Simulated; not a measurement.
# Ca4Sb2, PBE: a self-consistent calculation at fixed positions

Program: an electronic-structure code (development build), plane waves with its own PAW datasets. The cell is a known structure type with other elements put in, then strained and with its atoms displaced. It was generated, and needn't be a real material.

## Input

Lengths are in Å, energies in eV and positions fractional. Keys for the starting density, mixing and convergence are left out.

```yaml
crystal:
  lattice:
    - [-0.016747, 4.771365, -0.040825]
    - [4.748203, -0.016747, -0.143686]
    - [2.615713, 2.448337, -8.492784]
  atoms:
    - { symbol: Ca, position: [0.505717, 0.099813, 0.953286] }
    - { symbol: Ca, position: [0.03768, 0.461576, 0.001277] }
    - { symbol: Ca, position: [0.288325, 0.333155, 0.328991] }
    - { symbol: Ca, position: [0.651963, 0.686692, 0.646524] }
    - { symbol: Sb, position: [0.174963, 0.133626, 0.758566] }
    - { symbol: Sb, position: [0.951719, 0.843639, 0.237634] }
kpoints:
  mp_grid: { grid: [4, 4, 2], shift: [0.0, 0.0, 0.0] }
magnetization:
  spin_polarized: false
scf:
  occupations: { method: fermi_dirac }
  lower_state_search: "off"
hamiltonian:
  pseudopotentials: { kind: paw }
  xc: pbe
basis:
  ecutwfc: 420
```

## Result

- Free energy: -20239.7896 eV per cell, -3373.2983 eV per atom (its zero depends on the PAW datasets)
- Energy extrapolated to zero smearing: -20239.7570 eV per cell
- Valence electrons: 70
- k-points at the start of the run: 20
- Spin: not polarised

Electrons near each atom are the smooth valence density's integral over a sphere (radii in Å: Ca 1.40, Sb 1.40). The spheres may overlap, only waves up to 11 Å⁻¹ are summed, and the values aren't ionic charges.

| Atom | Electrons |
|---|---|
| Ca 1 | 8.66 |
| Ca 2 | 8.58 |
| Ca 3 | 8.38 |
| Ca 4 | 8.37 |
| Sb 5 | 13.30 |
| Sb 6 | 13.24 |

Long-wave Fourier components of the smooth valence density, as its integral over the cell times exp(-iG·r), in electrons:

| h k l | d, Å | Re | Im |
|---|---|---|---|
| 0 0 1 | 8.388 | 9.91 | 1.81 |
| 0 1 1 | 4.636 | 11.7 | -2.63 |
| 1 0 1 | 4.610 | 7.40 | -12.0 |
| 1 0 0 | 4.568 | 10.2 | -9.62 |
| 0 1 0 | 4.493 | 6.48 | -4.60 |
| 0 0 2 | 4.194 | -15.1 | 2.45 |
| 0 1 2 | 3.729 | 2.41 | -1.54 |
| 1 0 2 | 3.661 | -0.20 | 4.44 |
| 1 0 -1 | 3.599 | 1.39 | 6.95 |
| 0 1 -1 | 3.514 | -5.14 | -9.16 |
| 1 -1 0 | 3.376 | 18.5 | -6.24 |
| 1 1 1 | 3.350 | 18.5 | -1.44 |
| 1 1 2 | 3.171 | -13.6 | -1.94 |
| 1 -1 -1 | 3.166 | -12.7 | -2.58 |

This state isn't known to be the ground state.
